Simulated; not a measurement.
# Zn2C2O6, PBEsol: a self-consistent calculation at fixed positions

Program: an electronic-structure code (development build), plane waves with its own PAW datasets. The cell is a known structure type with other elements put in, at an estimated volume. It was generated, and needn't be a real material.

## Input

Lengths are in Å, energies in eV and positions fractional. Keys for the starting density, mixing and convergence are left out.

```yaml
crystal:
  lattice:
    - [1.849581, -4.213477, 0.0]
    - [1.849581, -1.700776, -3.854954]
    - [3.87449, 1.700776, 3.854954]
  atoms:
    - { symbol: Zn, position: [0.0, 0.0, 0.0] }
    - { symbol: Zn, position: [0.5, 0.0, 0.5] }
    - { symbol: C, position: [0.75, 0.5, 0.75] }
    - { symbol: C, position: [0.25, 0.5, 0.25] }
    - { symbol: O, position: [0.25, 0.5, 0.75] }
    - { symbol: O, position: [0.25, 0.0, 0.75] }
    - { symbol: O, position: [0.75, 0.0, 0.75] }
    - { symbol: O, position: [0.75, 0.5, 0.25] }
    - { symbol: O, position: [0.75, 0.0, 0.25] }
    - { symbol: O, position: [0.25, 0.0, 0.25] }
kpoints:
  mp_grid: { grid: [5, 5, 4], shift: [0.0, 0.5, 0.0] }
magnetization:
  spin_polarized: false
scf:
  occupations: { method: cold, width: 0.0663 }
  lower_state_search: "off"
hamiltonian:
  pseudopotentials: { kind: paw }
  xc: pbesol
basis:
  ecutwfc: 420
```

## Result

- Free energy: -10389.7145 eV per cell, -1038.9715 eV per atom (its zero depends on the PAW datasets)
- Energy extrapolated to zero smearing: -10389.7135 eV per cell
- Valence electrons: 68
- k-points at the start of the run: 33
- Spin: not polarised

Electrons near each atom are the smooth valence density's integral over a sphere (radii in Å: Zn 1.40, C 1.06, O 0.95). The spheres may overlap, only waves up to 11 Å⁻¹ are summed, and the values aren't ionic charges.

| Atom | Electrons |
|---|---|
| Zn 1 | 13.57 |
| Zn 2 | 13.57 |
| C 3 | 2.73 |
| C 4 | 2.73 |
| O 5 | 5.54 |
| O 6 | 5.54 |
| O 7 | 5.54 |
| O 8 | 5.54 |
| O 9 | 5.54 |
| O 10 | 5.54 |

Long-wave Fourier components of the smooth valence density, as the integral over the cell of the density times exp(-iG·r), in electrons:

| h k l | d, Å | Re | Im |
|---|---|---|---|
| 0 1 0 | 3.530 | 22.8 | 0.00 |
| 1 0 1 | 3.530 | 22.8 | 0.00 |
| 1 1 -1 | 3.530 | 22.8 | 0.00 |
| 1 0 -1 | 2.751 | 11.1 | 0.00 |
| 1 1 1 | 2.751 | 11.1 | 0.00 |
| 0 1 -2 | 2.751 | 11.1 | 0.00 |
| 0 0 2 | 2.535 | -10.9 | 0.00 |
| 1 2 -1 | 2.301 | 9.58 | 0.00 |
| 2 1 0 | 2.301 | 9.56 | 0.00 |
| 1 -1 1 | 2.301 | 9.58 | 0.00 |
| 0 2 -2 | 1.927 | -6.21 | 0.00 |
| 2 0 0 | 1.927 | -6.23 | 0.00 |
| 2 2 0 | 1.927 | -6.23 | 0.00 |
| 0 2 0 | 1.765 | 27.5 | 0.00 |

This state isn't known to be the ground state.
